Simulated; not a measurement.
# Cu2Er2, PBE +U: a self-consistent calculation at fixed positions

Program: an electronic-structure code (development build), plane waves with its own PAW datasets. The cell matches entry 1524956 of the Crystallography Open Database, at 1.008 times its volume per atom.

## Input

Lengths are in Å, energies in eV and positions fractional. Keys for the starting density, mixing and convergence are left out.

```yaml
crystal:
  lattice:
    - [3.43372909, 0.0, 0.0]
    - [0.0, 6.86745818, 0.0]
    - [0.0, 0.0, 3.43372909]
  atoms:
    - { symbol: Cu, position: [0.0, 0.0, 0.0], spin: 1.0 }
    - { symbol: Cu, position: [0.0, 0.5, 0.0], spin: -1.0 }
    - { symbol: Er, position: [0.5, 0.25, 0.5], spin: 3.0 }
    - { symbol: Er, position: [0.5, 0.75, 0.5], spin: -3.0 }
kpoints:
  mp_grid: { grid: [5, 3, 5], shift: [0.0, 0.5, 0.0] }
magnetization:
  spin_polarized: true
scf:
  occupations: { method: fermi_dirac }
hamiltonian:
  pseudopotentials: { kind: paw }
  xc: pbe
  hubbard:
    projectors: all-electron-ortho-atomic
    sites: [{ species: Cu, l: d, u_eff: 6.97 }]
basis:
  ecutwfc: 420
```

## Result

- Free energy: -37424.2751 eV per cell, -9356.0688 eV per atom (its zero depends on the PAW datasets)
- Energy extrapolated to zero smearing: -37424.1397 eV per cell
- Valence electrons: 82
- k-points at the start of the run: 38 (the crystal's symmetry wasn't imposed)
- Spin: collinear
- Total spin moment of the cell: about 0.0 μB

Electrons near each atom are the smooth valence density's integral over a sphere (radii in Å: Cu 1.40, Er 1.40). The spheres may overlap, only waves up to 11 Å⁻¹ are summed, and the values aren't ionic charges. The spin moments are the program's own, from other spheres that don't overlap.

| Atom | Electrons | Spin moment, μB |
|---|---|---|
| Cu 1 | 18.58 | 0.00 |
| Cu 2 | 18.58 | 0.00 |
| Er 3 | 19.93 | 2.55 |
| Er 4 | 19.93 | -2.55 |

Long-wave Fourier components of the smooth valence density, as its integral over the cell times exp(-iG·r), in electrons:

| h k l | d, Å | Re | Im |
|---|---|---|---|
| 0 0 1 | 3.434 | -0.34 | 0.00 |
| 0 2 0 | 3.434 | -0.33 | 0.00 |
| 1 0 0 | 3.434 | -0.34 | 0.00 |
| 0 2 1 | 2.428 | 50.8 | 0.00 |
| 0 2 -1 | 2.428 | 50.8 | 0.00 |
| 1 0 1 | 2.428 | 50.8 | 0.00 |
| 1 0 -1 | 2.428 | 50.8 | 0.00 |
| 1 2 0 | 2.428 | 50.8 | 0.00 |
| 1 -2 0 | 2.428 | 50.8 | 0.00 |
| 1 2 1 | 1.982 | 2.17 | 0.00 |
| 1 2 -1 | 1.982 | 2.17 | 0.00 |
| 1 -2 1 | 1.982 | 2.17 | 0.00 |
| 1 -2 -1 | 1.982 | 2.17 | 0.00 |
| 0 0 2 | 1.717 | 36.6 | 0.00 |

This state isn't known to be the ground state. An open f shell has many self-consistent states, and a run often ends in a higher one.
